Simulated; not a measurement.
# YRbS2, r2SCAN: a self-consistent calculation at fixed positions

Program: an electronic-structure code (development build), plane waves with its own PAW datasets. The cell is disordered. It was generated, and needn't be a real material.

## Input

Lengths are in Å, energies in eV and positions fractional. Keys for the starting density, mixing and convergence are left out.

```yaml
crystal:
  lattice:
    - [4.928693, 0.12584, -0.264986]
    - [-1.109972, 4.621473, 0.361275]
    - [-1.0446, 0.421645, 5.313236]
  atoms:
    - { symbol: "Y", position: [0.683985, 0.119189, 0.833116] }
    - { symbol: Rb, position: [0.171171, 0.428616, 0.335931] }
    - { symbol: S, position: [0.56886, 0.012256, 0.324421] }
    - { symbol: S, position: [0.880306, 0.718394, 0.623157] }
kpoints:
  mp_grid: { grid: [4, 4, 4], shift: [0.5, 0.5, 0.0] }
magnetization:
  spin_polarized: false
scf:
  occupations: { method: fermi_dirac, width: 0.0264 }
  lower_state_search: "off"
hamiltonian:
  pseudopotentials: { kind: paw }
  xc: r2scan
basis:
  ecutwfc: 500
```

## Result

- Free energy: -8953.1516 eV per cell, -2238.2879 eV per atom (its zero depends on the PAW datasets)
- Energy extrapolated to zero smearing: -8953.1516 eV per cell
- Valence electrons: 32
- k-points at the start of the run: 32
- Spin: not polarised

Electrons near each atom are the smooth valence density's integral over a sphere (radii in Å: Y 1.40, Rb 1.40, S 1.32). The spheres may overlap, only waves up to 11 Å⁻¹ are summed, and the values aren't ionic charges.

| Atom | Electrons |
|---|---|
| Y 1 | 8.69 |
| Rb 2 | 7.53 |
| S 3 | 5.39 |
| S 4 | 5.29 |

Long-wave Fourier components of the smooth valence density, as the integral over the cell of the density times exp(-iG·r), in electrons:

| h k l | d, Å | Re | Im |
|---|---|---|---|
| 0 0 1 | 5.209 | -4.87 | 0.28 |
| 1 0 0 | 4.718 | -0.85 | 6.26 |
| 0 1 0 | 4.605 | 3.29 | -3.85 |
| 1 0 -1 | 3.932 | 6.76 | 2.29 |
| 0 1 1 | 3.741 | 2.65 | 0.94 |
| 1 -1 0 | 3.624 | -7.61 | 5.72 |
| 1 -1 -1 | 3.464 | -7.54 | 0.70 |
| 0 1 -1 | 3.218 | 3.99 | -6.74 |
| 1 0 1 | 3.180 | -10.7 | 2.83 |
| 1 1 0 | 3.043 | -6.25 | 10.4 |
| 1 1 -1 | 2.670 | 5.98 | -4.29 |
| 1 -1 1 | 2.648 | 1.42 | -0.90 |
| 0 0 2 | 2.604 | -5.05 | 6.44 |
| 1 1 1 | 2.587 | 2.02 | 3.90 |

This state isn't known to be the ground state.
